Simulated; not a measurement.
# RhKS2, HSE06 with spin-orbit coupling: a self-consistent calculation at fixed positions

Program: an electronic-structure code (development build), plane waves with its own PAW datasets. The cell is a known structure type with other elements put in, then strained and with its atoms displaced. It was generated, and needn't be a real material.

## Input

Lengths are in Å, energies in eV and positions fractional. Keys for the starting density, mixing and convergence are left out.

```yaml
crystal:
  lattice:
    - [3.774823, 0.00437, 0.005419]
    - [-1.883627, 3.264239, 0.001877]
    - [-1.876145, 1.0964, 6.95593]
  atoms:
    - { symbol: Rh, position: [0.495768, 0.432371, 0.513957] }
    - { symbol: K, position: [0.997794, 0.03732, 0.989537] }
    - { symbol: S, position: [0.159273, 0.768851, 0.689235] }
    - { symbol: S, position: [0.810008, 0.226281, 0.329956] }
kpoints:
  mp_grid: { grid: [3, 3, 2], shift: [0, 0, 0] }
magnetization:
  noncollinear: true
  spin_orbit: true
scf:
  occupations: { method: fermi_dirac, width: 0.021 }
hamiltonian:
  pseudopotentials: { kind: paw_fr }
  xc: hse06
basis:
  ecutwfc: 420
```

## Result

The hybrid ran on the mesh above. Its free energy and density were then corrected to a 6×6×3 mesh, by adding the change that a PBE run showed between the two meshes.

- Free energy: -9750.2634 eV per cell, -2437.5659 eV per atom (its zero depends on the PAW datasets)
- Valence electrons: 38
- k-points at the start of the run: 10
- Spin: spinor wavefunctions, with every site's spin moment under 0.01 μB

Electrons near each atom are the smooth valence density's integral over a sphere (radii in Å: Rh 1.40, K 1.40, S 1.32). The spheres may overlap, only waves up to 11 Å⁻¹ are summed, and the values aren't ionic charges.

| Atom | Electrons |
|---|---|
| Rh 1 | 16.19 |
| K 2 | 7.88 |
| S 3 | 5.42 |
| S 4 | 5.30 |

Long-wave Fourier components of the smooth valence density, as its integral over the cell times exp(-iG·r), in electrons:

| h k l | d, Å | Re | Im |
|---|---|---|---|
| 0 0 1 | 6.957 | -12.1 | 2.14 |
| 0 0 2 | 3.478 | 13.0 | -0.81 |
| 1 0 0 | 3.234 | -3.23 | 0.01 |
| 0 1 0 | 3.226 | -4.26 | -5.84 |
| 1 -1 -1 | 3.225 | -6.39 | 4.27 |
| 0 1 1 | 3.120 | 10.2 | 3.02 |
| 1 0 -1 | 3.118 | 10.6 | 0.10 |
| 1 -1 0 | 3.117 | 10.5 | -3.36 |
| 1 0 1 | 2.777 | 17.4 | -0.13 |
| 1 -1 -2 | 2.767 | 18.5 | -0.83 |
| 0 1 -1 | 2.765 | 16.8 | 3.79 |
| 0 1 2 | 2.576 | -2.14 | -3.06 |
| 1 -1 1 | 2.573 | -0.78 | 5.74 |
| 1 0 -2 | 2.570 | -3.39 | -2.03 |

This state isn't known to be the ground state.
